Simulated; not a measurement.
# Ag, PBE: a self-consistent calculation at fixed positions

Program: an electronic-structure code (development build), plane waves with its own PAW datasets. The system is an isolated atom, molecule or cluster in a periodic box.

## Input

Lengths are in Å, energies in eV and positions fractional. Keys for the starting density, mixing and convergence are left out.

```yaml
crystal:
  lattice:
    - [5.3825, 0.0, 0.0]
    - [0.0, 5.957305, 0.0]
    - [0.0, 0.0, 8.926043]
  atoms:
    - { symbol: Ag, position: [0.362179, 0.527063, 0.198742] }
kpoints:
  mp_grid: { grid: [1, 1, 1], shift: [0.0, 0.0, 0.0] }
magnetization:
  spin_polarized: false
scf:
  occupations: { method: fermi_dirac }
  lower_state_search: "off"
hamiltonian:
  pseudopotentials: { kind: paw }
  xc: pbe
basis:
  ecutwfc: 420
```

## Result

- Free energy: -7588.3203 eV per cell, -7588.3203 eV per atom (its zero depends on the PAW datasets)
- Energy extrapolated to zero smearing: -7588.2510 eV per cell
- Valence electrons: 19
- k-points at the start of the run: 1
- Spin: not polarised

Electrons near each atom are the smooth valence density's integral over a sphere (radii in Å: Ag 1.40). The spheres may overlap, only waves up to 11 Å⁻¹ are summed, and the values aren't ionic charges.

| Atom | Electrons |
|---|---|
| Ag 1 | 17.76 |

Long-wave Fourier components of the smooth valence density, as its integral over the cell times exp(-iG·r), in electrons:

| h k l | d, Å | Re | Im |
|---|---|---|---|
| 0 0 1 | 8.926 | 5.70 | -17.1 |
| 0 1 0 | 5.957 | -16.6 | 2.85 |
| 1 0 0 | 5.383 | -10.6 | -12.5 |
| 0 1 1 | 4.955 | -2.44 | 15.9 |
| 0 1 -1 | 4.955 | -7.60 | -14.2 |
| 1 0 1 | 4.609 | -14.6 | 5.86 |
| 1 0 -1 | 4.609 | 8.13 | -13.4 |
| 0 0 2 | 4.463 | -12.5 | -9.36 |
| 1 1 0 | 3.994 | 11.4 | 9.53 |
| 1 -1 0 | 3.994 | 7.57 | 12.8 |
| 1 1 1 | 3.646 | 12.1 | -7.48 |
| 1 1 -1 | 3.646 | -5.20 | 13.3 |
| 1 -1 1 | 3.646 | 13.9 | -3.01 |
| 1 -1 -1 | 3.646 | -9.32 | 10.8 |

This state isn't known to be the ground state.
